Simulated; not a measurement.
# As2K6, a composed functional: a self-consistent calculation at fixed positions

Program: an electronic-structure code (development build), plane waves with its own PAW datasets. The cell is a known structure type with other elements put in, at an estimated volume. It was generated, and needn't be a real material.

## Input

Lengths are in Å, energies in eV and positions fractional. Keys for the starting density, mixing and convergence are left out.

```yaml
crystal:
  lattice:
    - [2.849371, 4.935254, 0.0]
    - [-2.849371, 4.935254, 0.0]
    - [0.0, 0.0, 10.06367]
  atoms:
    - { symbol: As, position: [0.3333, 0.3334, 0.25] }
    - { symbol: As, position: [0.6666, 0.6667, 0.75] }
    - { symbol: K, position: [0.3333, 0.3334, 0.5833] }
    - { symbol: K, position: [0.6666, 0.6667, 0.0833] }
    - { symbol: K, position: [0.3333, 0.3334, 0.9167] }
    - { symbol: K, position: [0.6667, 0.6667, 0.4167] }
    - { symbol: K, position: [0.0, 0.0, 0.25] }
    - { symbol: K, position: [0.0, 0.0, 0.75] }
kpoints:
  mp_grid: { grid: [2, 2, 1], shift: [0, 0, 0] }
magnetization:
  spin_polarized: false
scf:
  occupations: { method: fermi_dirac }
hamiltonian:
  pseudopotentials: { kind: paw }
  xc: { preset: r2scan0, exx: 0.288 }
basis:
  ecutwfc: 500
```

## Result

The hybrid ran on the mesh above. Its free energy and density were then corrected to a 4×4×2 mesh, by adding the change that an r2SCAN run showed between the two meshes.

- Free energy: -18985.1770 eV per cell, -2373.1471 eV per atom (its zero depends on the PAW datasets)
- Valence electrons: 84
- k-points at the start of the run: 4
- Spin: not polarised

Electrons near each atom are the smooth valence density's integral over a sphere (radii in Å: As 1.40, K 1.40). The spheres may overlap, only waves up to 11 Å⁻¹ are summed, and the values aren't ionic charges.

| Atom | Electrons |
|---|---|
| As 1 | 13.96 |
| As 2 | 13.96 |
| K 3 | 7.84 |
| K 4 | 7.84 |
| K 5 | 7.84 |
| K 6 | 7.84 |
| K 7 | 7.87 |
| K 8 | 7.87 |

Long-wave Fourier components of the smooth valence density, as its integral over the cell times exp(-iG·r), in electrons:

| h k l | d, Å | Re | Im |
|---|---|---|---|
| 0 0 2 | 5.032 | -26.7 | 0.00 |
| 0 1 0 | 4.935 | -13.3 | 0.01 |
| 1 0 0 | 4.935 | -13.3 | -0.01 |
| 1 1 0 | 4.935 | -13.3 | 0.00 |
| 0 1 1 | 4.431 | -10.5 | 0.00 |
| 0 1 -1 | 4.431 | 10.5 | 0.00 |
| 1 0 1 | 4.431 | -10.5 | -0.01 |
| 1 0 -1 | 4.431 | 10.5 | 0.00 |
| 1 1 1 | 4.431 | 10.5 | 0.00 |
| 1 1 -1 | 4.431 | -10.5 | 0.00 |
| 0 1 2 | 3.523 | -6.14 | 0.00 |
| 0 1 -2 | 3.523 | -6.14 | 0.00 |
| 1 0 2 | 3.523 | -6.14 | 0.01 |
| 1 0 -2 | 3.523 | -6.13 | 0.00 |

This state isn't known to be the ground state.
